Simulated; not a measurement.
# CeRb2Bi5, LDA with spin-orbit coupling: a self-consistent calculation at fixed positions

Program: an electronic-structure code (development build), plane waves with its own PAW datasets. The cell is a known structure type with other elements put in, at an estimated volume. It was generated, and needn't be a real material.

## Input

Lengths are in Å, energies in eV and positions fractional. Keys for the starting density, mixing and convergence are left out.

```yaml
crystal:
  lattice:
    - [0.0, 0.0, 5.180056]
    - [4.550084, -6.21269, 2.590028]
    - [4.550084, 6.21269, -2.590028]
  atoms:
    - { symbol: Ce, position: [0.0, 0.0, 0.0] }
    - { symbol: Rb, position: [0.7629, 0.7371, 0.2629] }
    - { symbol: Rb, position: [0.2371, 0.2629, 0.7371] }
    - { symbol: Bi, position: [0.3413, 0.8486, 0.5312] }
    - { symbol: Bi, position: [0.6587, 0.1514, 0.4688] }
    - { symbol: Bi, position: [0.6587, 0.5312, 0.8486] }
    - { symbol: Bi, position: [0.3413, 0.4688, 0.1514] }
    - { symbol: Bi, position: [0.0, 0.5, 0.5] }
kpoints:
  mp_grid: { grid: [4, 3, 3], shift: [0.5, 0.5, 0.5] }
magnetization:
  noncollinear: true
  spin_orbit: true
scf:
  occupations: { method: fermi_dirac }
hamiltonian:
  pseudopotentials: { kind: paw_fr }
  xc: lda
basis:
  ecutwfc: 420
```

## Result

- Free energy: -73371.2739 eV per cell, -9171.4092 eV per atom (its zero depends on the PAW datasets)
- Energy extrapolated to zero smearing: -73371.0177 eV per cell
- Valence electrons: 105
- k-points at the start of the run: 12
- Spin: spinor wavefunctions, with every site's spin moment under 0.01 μB

Electrons near each atom are the smooth valence density's integral over a sphere (radii in Å: Ce 1.40, Rb 1.40, Bi 1.40). The spheres may overlap, only waves up to 11 Å⁻¹ are summed, and the values aren't ionic charges.

| Atom | Electrons |
|---|---|
| Ce 1 | 9.17 |
| Rb 2 | 7.65 |
| Rb 3 | 7.65 |
| Bi 4 | 12.87 |
| Bi 5 | 12.87 |
| Bi 6 | 12.87 |
| Bi 7 | 12.87 |
| Bi 8 | 12.88 |

Long-wave Fourier components of the smooth valence density, as its integral over the cell times exp(-iG·r), in electrons:

| h k l | d, Å | Re | Im |
|---|---|---|---|
| 0 0 1 | 7.342 | -15.4 | 0.00 |
| 0 1 0 | 7.342 | -15.4 | 0.00 |
| 0 1 -1 | 6.213 | -13.4 | 0.00 |
| 1 0 0 | 4.781 | -4.63 | 0.00 |
| 1 1 -1 | 4.781 | -4.63 | 0.00 |
| 0 1 1 | 4.550 | -1.62 | 0.00 |
| 1 0 -1 | 4.502 | 0.32 | 0.00 |
| 1 1 0 | 4.502 | 0.32 | 0.00 |
| 0 1 -2 | 3.770 | 13.3 | 0.00 |
| 0 2 -1 | 3.770 | 13.3 | 0.00 |
| 0 0 2 | 3.671 | 16.8 | 0.00 |
| 0 2 0 | 3.671 | 16.8 | 0.00 |
| 1 0 1 | 3.645 | 0.77 | 0.00 |
| 1 1 -2 | 3.645 | 0.76 | 0.00 |

A later search on this cell and these settings reached a lower state, so the state above isn't the ground state. An open f shell has many self-consistent states, and a run often ends in a higher one.
